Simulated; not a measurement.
# Ge6Co6I, a composed functional: a self-consistent calculation at fixed positions

Program: an electronic-structure code (development build), plane waves with its own PAW datasets. The cell is a known structure type with other elements put in, then strained and with its atoms displaced. It was generated, and needn't be a real material.

## Input

Lengths are in Å, energies in eV and positions fractional. Keys for the starting density, mixing and convergence are left out.

```yaml
crystal:
  lattice:
    - [5.518236, -0.03917, -0.114588]
    - [-2.793041, 4.61993, -0.035369]
    - [-0.175006, -0.163414, 8.513009]
  atoms:
    - { symbol: Ge, position: [0.331522, 0.660403, 0.005436] }
    - { symbol: Ge, position: [0.671675, 0.337559, 0.002221] }
    - { symbol: Co, position: [0.00641, 0.501231, 0.25366] }
    - { symbol: Co, position: [0.510934, 0.997785, 0.248669] }
    - { symbol: Co, position: [0.494195, 0.498089, 0.251068] }
    - { symbol: Co, position: [0.513275, 0.005195, 0.74771] }
    - { symbol: Co, position: [0.998078, 0.501714, 0.742916] }
    - { symbol: Co, position: [0.504785, 0.499769, 0.750682] }
    - { symbol: Ge, position: [0.994806, 0.005416, 0.335653] }
    - { symbol: Ge, position: [0.988907, 0.005478, 0.660467] }
    - { symbol: I, position: [0.000277, 0.010632, 0.995809] }
    - { symbol: Ge, position: [0.334306, 0.667248, 0.497889] }
    - { symbol: Ge, position: [0.669397, 0.335523, 0.503719] }
kpoints:
  mp_grid: { grid: [4, 4, 2], shift: [0.5, 0.5, 0.5] }
magnetization:
  spin_polarized: false
scf:
  occupations: { method: cold, width: 0.0275 }
  lower_state_search: "off"
hamiltonian:
  pseudopotentials: { kind: paw }
  xc: { exchange: { b88: 0.53, pbe: 0.47 }, correlation: lda }
basis:
  ecutwfc: 420
```

## Result

- Free energy: -64552.2842 eV per cell, -4965.5603 eV per atom (its zero depends on the PAW datasets)
- Energy extrapolated to zero smearing: -64552.2844 eV per cell
- Valence electrons: 203
- k-points at the start of the run: 16
- Spin: not polarised

Electrons near each atom are the smooth valence density's integral over a sphere (radii in Å: Ge 1.40, Co 1.39, I 1.40). The spheres may overlap, only waves up to 11 Å⁻¹ are summed, and the values aren't ionic charges.

| Atom | Electrons |
|---|---|
| Ge 1 | 12.93 |
| Ge 2 | 12.93 |
| Co 3 | 16.58 |
| Co 4 | 16.59 |
| Co 5 | 16.55 |
| Co 6 | 16.56 |
| Co 7 | 16.56 |
| Co 8 | 16.51 |
| Ge 9 | 12.72 |
| Ge 10 | 12.75 |
| I 11 | 15.11 |
| Ge 12 | 12.90 |
| Ge 13 | 12.89 |

Long-wave Fourier components of the smooth valence density, as its integral over the cell times exp(-iG·r), in electrons:

| h k l | d, Å | Re | Im |
|---|---|---|---|
| 0 0 1 | 8.502 | 0.66 | -0.27 |
| 1 -1 0 | 4.762 | -16.3 | 5.14 |
| 1 0 0 | 4.697 | -15.8 | 3.18 |
| 0 1 0 | 4.597 | -17.2 | -1.86 |
| 0 0 2 | 4.251 | -39.2 | -1.89 |
| 1 0 -1 | 4.212 | 3.19 | -1.04 |
| 1 -1 -1 | 4.182 | -0.12 | -0.38 |
| 1 -1 1 | 4.128 | 4.41 | 0.29 |
| 0 1 -1 | 4.113 | 0.13 | -1.03 |
| 1 0 1 | 4.017 | -2.51 | -0.24 |
| 0 1 1 | 3.978 | 2.20 | -0.19 |
| 1 0 -2 | 3.243 | 7.52 | -2.49 |
| 1 -1 -2 | 3.196 | 7.77 | -4.09 |
| 0 1 -2 | 3.185 | 7.24 | -0.84 |

This state isn't known to be the ground state.
